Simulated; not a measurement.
# TmS, a composed functional: a self-consistent calculation at fixed positions

Program: an electronic-structure code (development build), plane waves with its own PAW datasets. The cell is a known structure type with other elements put in, then strained and with its atoms displaced. It was generated, and needn't be a real material.

## Input

Lengths are in Å, energies in eV and positions fractional. Keys for the starting density, mixing and convergence are left out.

```yaml
crystal:
  lattice:
    - [0.012039, 2.620987, 2.489189]
    - [2.628082, -0.013222, 2.514449]
    - [2.675792, 2.693958, -0.060932]
  atoms:
    - { symbol: Tm, position: [0.480075, 0.507408, 0.4966] }
    - { symbol: S, position: [0.003047, 0.969863, 0.022885] }
kpoints:
  mp_grid: { grid: [6, 6, 6], shift: [0.0, 0.0, 0.0] }
magnetization:
  spin_polarized: false
scf:
  occupations: { method: fermi_dirac }
  lower_state_search: "off"
hamiltonian:
  pseudopotentials: { kind: paw }
  xc: { exchange: { rpw86: 0.34, b88: 0.66 }, correlation: pbe }
basis:
  ecutwfc: 420
```

## Result

- Free energy: -13869.4080 eV per cell, -6934.7040 eV per atom (its zero depends on the PAW datasets)
- Energy extrapolated to zero smearing: -13869.2531 eV per cell
- Valence electrons: 29
- k-points at the start of the run: 112
- Spin: not polarised

Electrons near each atom are the smooth valence density's integral over a sphere (radii in Å: Tm 1.40, S 1.32). The spheres may overlap, only waves up to 11 Å⁻¹ are summed, and the values aren't ionic charges.

| Atom | Electrons |
|---|---|
| Tm 1 | 21.23 |
| S 2 | 5.72 |

Long-wave Fourier components of the smooth valence density, as its integral over the cell times exp(-iG·r), in electrons:

| h k l | d, Å | Re | Im |
|---|---|---|---|
| 0 0 1 | 3.086 | -13.3 | -0.76 |
| 0 1 0 | 3.013 | -13.2 | 1.26 |
| 1 1 1 | 2.990 | -13.0 | -1.51 |
| 1 0 0 | 2.974 | -12.9 | -2.02 |
| 1 0 1 | 2.663 | 16.6 | 1.79 |
| 0 1 1 | 2.645 | 16.7 | -0.27 |
| 1 1 0 | 2.531 | 16.0 | 1.44 |
| 1 1 2 | 1.898 | 11.5 | 1.25 |
| 0 1 -1 | 1.865 | 11.3 | -0.54 |
| 1 -1 0 | 1.856 | 11.1 | 1.71 |
| 1 0 -1 | 1.841 | 11.1 | 1.17 |
| 1 2 1 | 1.817 | 10.9 | 0.66 |
| 2 1 1 | 1.805 | 10.6 | 2.32 |
| 1 0 2 | 1.624 | -8.90 | -1.57 |

This state isn't known to be the ground state.
